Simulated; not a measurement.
# Os4Ge8Ni4, r2SCAN: a self-consistent calculation at fixed positions

Program: an electronic-structure code (development build), plane waves with its own PAW datasets. The cell is a known structure type with other elements put in, then strained and with its atoms displaced. It was generated, and needn't be a real material.

## Input

Lengths are in Å, energies in eV and positions fractional. Keys for the starting density, mixing and convergence are left out.

```yaml
crystal:
  lattice:
    - [0.032736, 8.000545, -0.000883]
    - [3.845141, 0.015976, 0.009016]
    - [1.92169, 4.009085, -7.434601]
  atoms:
    - { symbol: Os, position: [0.684989, 0.173996, 0.596489] }
    - { symbol: Os, position: [0.279195, 0.839469, 0.418282] }
    - { symbol: Os, position: [0.248944, 0.015874, 0.998132] }
    - { symbol: Os, position: [0.750117, 0.987994, 0.996699] }
    - { symbol: Ge, position: [0.355846, 0.185693, 0.601865] }
    - { symbol: Ge, position: [0.027684, 0.173682, 0.622262] }
    - { symbol: Ge, position: [0.677489, 0.811441, 0.37546] }
    - { symbol: Ge, position: [0.964603, 0.81969, 0.379744] }
    - { symbol: Ge, position: [0.926444, 0.419356, 0.175068] }
    - { symbol: Ge, position: [0.109223, 0.642494, 0.807923] }
    - { symbol: Ge, position: [0.57205, 0.571693, 0.841854] }
    - { symbol: Ge, position: [0.403429, 0.421537, 0.16641] }
    - { symbol: Ni, position: [0.616029, 0.368584, 0.290511] }
    - { symbol: Ni, position: [0.10009, 0.368885, 0.290363] }
    - { symbol: Ni, position: [0.411258, 0.660602, 0.681268] }
    - { symbol: Ni, position: [0.88861, 0.634704, 0.713716] }
kpoints:
  mp_grid: { grid: [3, 5, 3], shift: [0.0, 0.5, 0.0] }
magnetization:
  spin_polarized: false
scf:
  occupations: { method: fermi_dirac }
  lower_state_search: "off"
hamiltonian:
  pseudopotentials: { kind: paw }
  xc: r2scan
basis:
  ecutwfc: 500
```

## Result

- Free energy: -103382.7995 eV per cell, -6461.4250 eV per atom (its zero depends on the PAW datasets)
- Energy extrapolated to zero smearing: -103382.6299 eV per cell
- Valence electrons: 248
- k-points at the start of the run: 23
- Spin: not polarised

Electrons near each atom are the smooth valence density's integral over a sphere (radii in Å: Os 1.40, Ge 1.40, Ni 1.38). The spheres may overlap, only waves up to 11 Å⁻¹ are summed, and the values aren't ionic charges.

| Atom | Electrons |
|---|---|
| Os 1 | 14.88 |
| Os 2 | 14.85 |
| Os 3 | 14.49 |
| Os 4 | 14.46 |
| Ge 5 | 13.77 |
| Ge 6 | 13.61 |
| Ge 7 | 13.67 |
| Ge 8 | 13.72 |
| Ge 9 | 13.54 |
| Ge 10 | 13.34 |
| Ge 11 | 13.31 |
| Ge 12 | 13.32 |
| Ni 13 | 18.36 |
| Ni 14 | 18.81 |
| Ni 15 | 18.63 |
| Ni 16 | 18.41 |

Long-wave Fourier components of the smooth valence density, as its integral over the cell times exp(-iG·r), in electrons:

| h k l | d, Å | Re | Im |
|---|---|---|---|
| 0 0 1 | 7.439 | -29.4 | -0.38 |
| 1 0 1 | 7.047 | 2.78 | -4.53 |
| 1 0 0 | 7.045 | 2.39 | 0.27 |
| 1 0 2 | 4.215 | -17.3 | 0.08 |
| 1 0 -1 | 4.215 | -4.77 | 5.62 |
| 2 0 1 | 4.000 | -31.9 | 3.85 |
| 0 1 0 | 3.727 | -22.7 | 4.21 |
| 0 0 2 | 3.719 | -37.5 | -4.16 |
| 0 1 1 | 3.719 | -34.6 | 3.89 |
| 2 0 2 | 3.523 | 9.33 | -4.10 |
| 2 0 0 | 3.523 | 5.85 | -2.46 |
| 1 1 1 | 3.477 | 2.16 | 6.45 |
| 1 -1 0 | 3.454 | 4.98 | -5.06 |
| 1 1 0 | 3.155 | 1.13 | 0.39 |

This state isn't known to be the ground state.
